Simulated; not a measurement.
# LuRb2O4Br, a composed functional: a self-consistent calculation at fixed positions

Program: an electronic-structure code (development build), plane waves with its own PAW datasets. The cell is a known structure type with other elements put in, at an estimated volume, with no exact symmetry. It was generated, and needn't be a real material.

## Input

Lengths are in Å, energies in eV and positions fractional. Keys for the starting density, mixing and convergence are left out.

```yaml
crystal:
  lattice:
    - [4.00879396, 0.01555271, -0.04595499]
    - [0.01555271, 4.11629859, -0.00252487]
    - [-0.10912163, -0.00599556, 9.22300156]
  atoms:
    - { symbol: Lu, position: [0.001603, 0.011312, 0.99393] }
    - { symbol: Rb, position: [0.497713, 0.497991, 0.729757] }
    - { symbol: Rb, position: [0.491987, 0.489733, 0.27498] }
    - { symbol: O, position: [0.503979, 0.996399, 0.851743] }
    - { symbol: O, position: [0.992903, 0.500621, 0.855447] }
    - { symbol: O, position: [0.503953, 0.007765, 0.143227] }
    - { symbol: O, position: [0.997931, 0.498154, 0.146528] }
    - { symbol: Br, position: [0.992081, 0.004757, 0.499753] }
kpoints:
  mp_grid: { grid: [5, 5, 2], shift: [0.5, 0.0, 0.0] }
magnetization:
  spin_polarized: false
scf:
  occupations: { method: fermi_dirac }
  lower_state_search: "off"
hamiltonian:
  pseudopotentials: { kind: paw }
  xc: { exchange: rpbe, correlation: none }
basis:
  ecutwfc: 420
```

## Result

- Free energy: -26064.5072 eV per cell, -3258.0634 eV per atom (its zero depends on the PAW datasets)
- Energy extrapolated to zero smearing: -26064.3004 eV per cell
- Valence electrons: 74
- k-points at the start of the run: 26
- Spin: not polarised

Electrons near each atom are the smooth valence density's integral over a sphere (radii in Å: Lu 1.40, Rb 1.40, O 0.95, Br 1.40). The spheres may overlap, only waves up to 11 Å⁻¹ are summed, and the values aren't ionic charges.

| Atom | Electrons |
|---|---|
| Lu 1 | 22.71 |
| Rb 2 | 7.69 |
| Rb 3 | 7.67 |
| O 4 | 5.51 |
| O 5 | 5.50 |
| O 6 | 5.48 |
| O 7 | 5.47 |
| Br 8 | 5.98 |

Long-wave Fourier components of the smooth valence density, as its integral over the cell times exp(-iG·r), in electrons:

| h k l | d, Å | Re | Im |
|---|---|---|---|
| 0 0 1 | 9.221 | 29.2 | 1.00 |
| 0 0 2 | 4.611 | 7.90 | 1.90 |
| 0 1 0 | 4.116 | 12.7 | -2.15 |
| 1 0 0 | 4.008 | 12.6 | 0.21 |
| 0 1 -1 | 3.760 | 17.2 | -2.11 |
| 0 1 1 | 3.757 | 16.0 | -0.47 |
| 1 0 -1 | 3.707 | 16.9 | -0.56 |
| 1 0 1 | 3.645 | 16.2 | 0.55 |
| 0 0 3 | 3.074 | 1.21 | 1.59 |
| 0 1 -2 | 3.072 | 28.7 | -1.98 |
| 0 1 2 | 3.069 | 28.3 | -0.01 |
| 1 0 -2 | 3.060 | 28.6 | -1.08 |
| 1 0 2 | 2.990 | 27.9 | 1.29 |
| 1 1 0 | 2.883 | 9.87 | -0.70 |

This state isn't known to be the ground state.
